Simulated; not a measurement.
# SPu, a composed functional: a self-consistent calculation at fixed positions

Program: an electronic-structure code (development build), plane waves with its own PAW datasets. The cell matches entry 1522302 of the Crystallography Open Database, at 1.000 times its volume per atom.

## Input

Lengths are in Å, energies in eV and positions fractional. Keys for the starting density, mixing and convergence are left out.

```yaml
crystal:
  lattice:
    - [0.0, 2.77069066, 2.77069066]
    - [2.77069066, 0.0, 2.77069066]
    - [2.77069066, 2.77069066, 0.0]
  atoms:
    - { symbol: S, position: [0.5, 0.5, 0.5], spin: 0.0 }
    - { symbol: Pu, position: [0.0, 0.0, 0.0], spin: 5.0 }
kpoints:
  mp_grid: { grid: [3, 3, 3], shift: [0, 0, 0] }
magnetization:
  spin_polarized: true
scf:
  occupations: { method: cold, width: 0.2371 }
hamiltonian:
  pseudopotentials: { kind: paw }
  xc:
    exchange: pbe
    correlation: pbe
    exx: { coeff: 0.362, omega: 0.175 }
basis:
  ecutwfc: 420
```

## Result

The hybrid ran on the mesh above. Its free energy and density were then corrected to a 6×6×6 mesh, by adding the change that a PBE run showed between the two meshes.

- Free energy: -15976.4834 eV per cell, -7988.2417 eV per atom (its zero depends on the PAW datasets)
- Valence electrons: 22
- Spin: collinear
- Total spin moment of the cell: about 5.6 μB

Electrons near each atom are the smooth valence density's integral over a sphere (radii in Å: S 1.32, Pu 1.40). The spheres may overlap, only waves up to 11 Å⁻¹ are summed, and the values aren't ionic charges. The spin moments are the program's own, from other spheres that don't overlap.

| Atom | Electrons | Spin moment, μB |
|---|---|---|
| S 1 | 5.64 | -0.03 |
| Pu 2 | 13.32 | 4.87 |

Long-wave Fourier components of the smooth valence density, as the integral over the cell of the density times exp(-iG·r), in electrons:

| h k l | d, Å | Re | Im |
|---|---|---|---|
| 0 0 1 | 3.199 | 5.14 | 0.00 |
| 0 1 0 | 3.199 | 5.12 | 0.00 |
| 1 0 0 | 3.199 | 5.13 | 0.00 |
| 1 1 1 | 3.199 | 5.10 | 0.00 |
| 0 1 1 | 2.771 | 8.99 | 0.00 |
| 1 0 1 | 2.771 | 8.98 | 0.00 |
| 1 1 0 | 2.771 | 8.97 | 0.00 |
| 1 2 1 | 1.959 | 4.04 | 0.00 |
| 2 1 1 | 1.959 | 4.03 | 0.00 |
| 0 1 -1 | 1.959 | 4.10 | 0.00 |
| 1 0 -1 | 1.959 | 4.06 | 0.00 |
| 1 1 2 | 1.959 | 4.05 | 0.00 |
| 1 -1 0 | 1.959 | 4.09 | 0.00 |
| 0 1 2 | 1.671 | 1.86 | 0.00 |

This state isn't known to be the ground state. The atoms' spin moments are those before the correction to the finer mesh. An open f shell has many self-consistent states, and a run often ends in a higher one.
